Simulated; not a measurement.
# NaO2Cu, PBEsol: a self-consistent calculation at fixed positions

Program: an electronic-structure code (development build), plane waves with its own PAW datasets. The cell is strained, with displaced atoms. It was generated, and needn't be a real material.

## Input

Lengths are in Å, energies in eV and positions fractional. Keys for the starting density, mixing and convergence are left out.

```yaml
crystal:
  lattice:
    - [-0.003086, 2.725348, -0.001492]
    - [3.162675, -1.366241, -0.001823]
    - [-0.050836, 1.365582, -5.194613]
  atoms:
    - { symbol: Na, position: [0.519757, 0.509008, 0.502767] }
    - { symbol: O, position: [0.336648, 0.890355, 0.236397] }
    - { symbol: O, position: [0.649363, 0.102981, 0.771424] }
    - { symbol: Cu, position: [0.010907, 0.997912, 0.004142] }
kpoints:
  mp_grid: { grid: [7, 6, 4], shift: [0.5, 0.5, 0.5] }
magnetization:
  spin_polarized: false
scf:
  occupations: { method: fermi_dirac }
  lower_state_search: "off"
hamiltonian:
  pseudopotentials: { kind: paw }
  xc: pbesol
basis:
  ecutwfc: 420
```

## Result

- Free energy: -9185.1759 eV per cell, -2296.2940 eV per atom (its zero depends on the PAW datasets)
- Energy extrapolated to zero smearing: -9185.1706 eV per cell
- Valence electrons: 40
- k-points at the start of the run: 84
- Spin: not polarised

Electrons near each atom are the smooth valence density's integral over a sphere (radii in Å: Na 1.40, O 0.95, Cu 1.40). The spheres may overlap, only waves up to 11 Å⁻¹ are summed, and the values aren't ionic charges.

| Atom | Electrons |
|---|---|
| Na 1 | 8.52 |
| O 2 | 5.62 |
| O 3 | 5.62 |
| Cu 4 | 19.71 |

Long-wave Fourier components of the smooth valence density, as its integral over the cell times exp(-iG·r), in electrons:

| h k l | d, Å | Re | Im |
|---|---|---|---|
| 0 0 1 | 5.194 | 10.3 | -0.34 |
| 0 1 0 | 3.161 | 15.1 | 0.73 |
| 0 1 -1 | 2.711 | 15.6 | 0.09 |
| 0 1 1 | 2.690 | 25.6 | -0.67 |
| 0 0 2 | 2.597 | 11.8 | -0.53 |
| 1 -1 1 | 2.437 | 3.74 | -0.87 |
| 1 0 0 | 2.433 | 2.72 | -0.32 |
| 1 -1 0 | 2.433 | 11.8 | -1.64 |
| 1 0 1 | 2.430 | 12.2 | -2.21 |
| 1 -1 2 | 2.034 | 22.1 | -2.22 |
| 1 0 -1 | 2.030 | 21.6 | -0.73 |
| 1 -1 -1 | 2.025 | 7.31 | -0.30 |
| 1 0 2 | 2.025 | 8.26 | -0.53 |
| 0 1 -2 | 2.015 | 0.65 | 0.48 |

This state isn't known to be the ground state.
